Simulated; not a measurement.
# YB2Ru3, PBE: a self-consistent calculation at fixed positions

Program: an electronic-structure code (development build), plane waves with its own PAW datasets. The cell matches entry 1510826 of the Crystallography Open Database, at 1.023 times its volume per atom.

## Input

Lengths are in Å, energies in eV and positions fractional. Keys for the starting density, mixing and convergence are left out.

```yaml
crystal:
  lattice:
    - [5.522993, 0.0, 0.0]
    - [-2.761497, 4.783057, 0.0]
    - [0.0, 0.0, 3.051199]
  atoms:
    - { symbol: "Y", position: [0.0, 0.0, 0.0] }
    - { symbol: B, position: [0.3333, 0.6667, 0.0] }
    - { symbol: B, position: [0.6666, 0.3333, 0.0] }
    - { symbol: Ru, position: [0.5, 0.0, 0.5] }
    - { symbol: Ru, position: [0.5, 0.5, 0.5] }
    - { symbol: Ru, position: [0.0, 0.5, 0.5] }
kpoints:
  mp_grid: { grid: [4, 4, 6], shift: [0.0, 0.0, 0.0] }
magnetization:
  spin_polarized: false
scf:
  occupations: { method: fermi_dirac, width: 0.0103 }
  lower_state_search: "off"
hamiltonian:
  pseudopotentials: { kind: paw }
  xc: pbe
basis:
  ecutwfc: 420
```

## Result

- Free energy: -21799.3173 eV per cell, -3633.2196 eV per atom (its zero depends on the PAW datasets)
- Energy extrapolated to zero smearing: -21799.3158 eV per cell
- Valence electrons: 65
- k-points at the start of the run: 28
- Spin: not polarised

Electrons near each atom are the smooth valence density's integral over a sphere (radii in Å: Y 1.40, B 1.15, Ru 1.40). The spheres may overlap, only waves up to 11 Å⁻¹ are summed, and the values aren't ionic charges.

| Atom | Electrons |
|---|---|
| Y 1 | 8.94 |
| B 2 | 3.10 |
| B 3 | 3.10 |
| Ru 4 | 15.45 |
| Ru 5 | 15.45 |
| Ru 6 | 15.45 |

Long-wave Fourier components of the smooth valence density, as its integral over the cell times exp(-iG·r), in electrons:

| h k l | d, Å | Re | Im |
|---|---|---|---|
| 0 1 0 | 4.783 | -7.29 | 0.00 |
| 1 0 0 | 4.783 | -7.29 | 0.00 |
| 1 -1 0 | 4.783 | -7.29 | 0.00 |
| 0 0 1 | 3.051 | -21.2 | 0.00 |
| 1 1 0 | 2.761 | -1.97 | 0.00 |
| 1 -2 0 | 2.761 | -1.97 | 0.00 |
| 2 -1 0 | 2.761 | -1.97 | 0.00 |
| 0 1 1 | 2.572 | 11.5 | 0.00 |
| 0 1 -1 | 2.572 | 11.5 | 0.00 |
| 1 0 1 | 2.572 | 11.5 | 0.00 |
| 1 0 -1 | 2.572 | 11.5 | 0.00 |
| 1 -1 1 | 2.572 | 11.5 | 0.00 |
| 1 -1 -1 | 2.572 | 11.5 | 0.00 |
| 0 2 0 | 2.392 | 25.4 | 0.00 |

This state isn't known to be the ground state.
